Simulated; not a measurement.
# Ni10H5, PBE: a self-consistent calculation at fixed positions

Program: an electronic-structure code (development build), plane waves with its own PAW datasets. The cell is a slab in vacuum. It was generated, and needn't be a real material.

## Input

Lengths are in Å, energies in eV and positions fractional. Keys for the starting density, mixing and convergence are left out.

```yaml
crystal:
  lattice:
    - [5.072115, 0.0, 0.0]
    - [-0.696999, 2.587788, 0.0]
    - [0.0, 0.0, 22.392204]
  atoms:
    - { symbol: Ni, position: [0.165615, 0.832848, 0.030303] }
    - { symbol: Ni, position: [0.949308, 0.233177, 0.127878] }
    - { symbol: Ni, position: [0.73712, 0.675587, 0.220638] }
    - { symbol: Ni, position: [0.500201, 0.951618, 0.307633] }
    - { symbol: Ni, position: [0.267479, 0.379821, 0.395648] }
    - { symbol: Ni, position: [0.651951, 0.509794, 0.055675] }
    - { symbol: Ni, position: [0.449228, 0.979425, 0.146152] }
    - { symbol: Ni, position: [0.212496, 0.371985, 0.233618] }
    - { symbol: Ni, position: [0.008052, 0.776569, 0.324867] }
    - { symbol: Ni, position: [0.752105, 0.132423, 0.422001] }
    - { symbol: H, position: [0.925912, 0.216002, 0.033943] }
    - { symbol: H, position: [0.676605, 0.587809, 0.130472] }
    - { symbol: H, position: [0.467585, 0.00552, 0.232071] }
    - { symbol: H, position: [0.215168, 0.385881, 0.315747] }
    - { symbol: H, position: [0.075765, 0.815607, 0.412183] }
kpoints:
  mp_grid: { grid: [4, 7, 1], shift: [0.0, 0.0, 0.0] }
magnetization:
  spin_polarized: false
scf:
  occupations: { method: fermi_dirac }
  lower_state_search: "off"
hamiltonian:
  pseudopotentials: { kind: paw }
  xc: pbe
basis:
  ecutwfc: 420
```

## Result

- Free energy: -58472.0209 eV per cell, -3898.1347 eV per atom (its zero depends on the PAW datasets)
- Energy extrapolated to zero smearing: -58471.6290 eV per cell
- Valence electrons: 185
- k-points at the start of the run: 15
- Spin: not polarised

Electrons near each atom are the smooth valence density's integral over a sphere (radii in Å: Ni 1.38, H 0.66). The spheres may overlap, only waves up to 11 Å⁻¹ are summed, and the values aren't ionic charges.

| Atom | Electrons |
|---|---|
| Ni 1 | 17.35 |
| Ni 2 | 17.60 |
| Ni 3 | 17.72 |
| Ni 4 | 17.76 |
| Ni 5 | 17.83 |
| Ni 6 | 17.62 |
| Ni 7 | 17.75 |
| Ni 8 | 17.80 |
| Ni 9 | 17.83 |
| Ni 10 | 17.19 |
| H 11 | 0.65 |
| H 12 | 0.70 |
| H 13 | 0.70 |
| H 14 | 0.73 |
| H 15 | 0.67 |

Long-wave Fourier components of the smooth valence density, as its integral over the cell times exp(-iG·r), in electrons:

| h k l | d, Å | Re | Im |
|---|---|---|---|
| 0 0 1 | 22.392 | 18.9 | -127 |
| 0 0 2 | 11.196 | -18.7 | -4.88 |
| 0 0 3 | 7.464 | 17.7 | -34.1 |
| 0 0 4 | 5.598 | -12.3 | -9.36 |
| 1 0 0 | 4.898 | 0.20 | -1.33 |
| 1 0 1 | 4.785 | -1.63 | 3.22 |
| 1 0 -1 | 4.785 | 1.72 | -1.48 |
| 1 0 2 | 4.487 | 15.5 | 8.48 |
| 1 0 -2 | 4.487 | -5.06 | 0.80 |
| 0 0 5 | 4.478 | 16.2 | -17.4 |
| 1 0 3 | 4.095 | 14.7 | -19.8 |
| 1 0 -3 | 4.095 | -1.74 | -13.3 |
| 0 0 6 | 3.732 | -10.8 | -14.0 |
| 1 0 4 | 3.686 | -7.31 | -5.79 |

This state isn't known to be the ground state.
